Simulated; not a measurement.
# Mo2Se2, a composed functional: a self-consistent calculation at fixed positions

Program: an electronic-structure code (development build), plane waves with its own PAW datasets. The cell is a known structure type with other elements put in, at an estimated volume. It was generated, and needn't be a real material.

## Input

Lengths are in Å, energies in eV and positions fractional. Keys for the starting density, mixing and convergence are left out.

```yaml
crystal:
  lattice:
    - [3.00672562, 0.0, 0.0]
    - [0.0, 3.00672562, 0.0]
    - [0.0, 0.0, 9.27073707]
  atoms:
    - { symbol: Mo, position: [0.0, 0.5, 0.608] }
    - { symbol: Mo, position: [0.5, 0.0, 0.392] }
    - { symbol: Se, position: [0.0, 0.5, 0.13] }
    - { symbol: Se, position: [0.5, 0.0, 0.87] }
kpoints:
  mp_grid: { grid: [6, 6, 2], shift: [0.5, 0.5, 0.5] }
magnetization:
  spin_polarized: false
scf:
  occupations: { method: fermi_dirac, width: 0.0103 }
  lower_state_search: "off"
hamiltonian:
  pseudopotentials: { kind: paw }
  xc: { exchange: { rpw86: 0.14, rpbe: 0.86 }, correlation: lda }
basis:
  ecutwfc: 420
```

## Result

- Free energy: -21060.3605 eV per cell, -5265.0901 eV per atom (its zero depends on the PAW datasets)
- Energy extrapolated to zero smearing: -21060.3583 eV per cell
- Valence electrons: 60
- k-points at the start of the run: 6
- Spin: not polarised

Electrons near each atom are the smooth valence density's integral over a sphere (radii in Å: Mo 1.40, Se 1.40). The spheres may overlap, only waves up to 11 Å⁻¹ are summed, and the values aren't ionic charges.

| Atom | Electrons |
|---|---|
| Mo 1 | 12.42 |
| Mo 2 | 12.42 |
| Se 3 | 14.83 |
| Se 4 | 14.83 |

Long-wave Fourier components of the smooth valence density, as its integral over the cell times exp(-iG·r), in electrons:

| h k l | d, Å | Re | Im |
|---|---|---|---|
| 0 0 1 | 9.271 | 0.55 | 0.00 |
| 0 0 2 | 4.635 | 3.06 | 0.00 |
| 0 0 3 | 3.090 | -10.2 | 0.00 |
| 0 1 1 | 2.860 | 0.00 | 6.31 |
| 0 1 -1 | 2.860 | 0.00 | -6.31 |
| 1 0 1 | 2.860 | 0.00 | -6.31 |
| 1 0 -1 | 2.860 | 0.00 | 6.31 |
| 0 1 2 | 2.522 | 0.00 | 31.4 |
| 0 1 -2 | 2.522 | 0.00 | -31.4 |
| 1 0 2 | 2.522 | 0.00 | -31.4 |
| 1 0 -2 | 2.522 | 0.00 | 31.4 |
| 0 0 4 | 2.318 | -27.8 | 0.00 |
| 0 1 3 | 2.155 | 0.00 | 1.69 |
| 0 1 -3 | 2.155 | 0.00 | -1.69 |

This state isn't known to be the ground state.
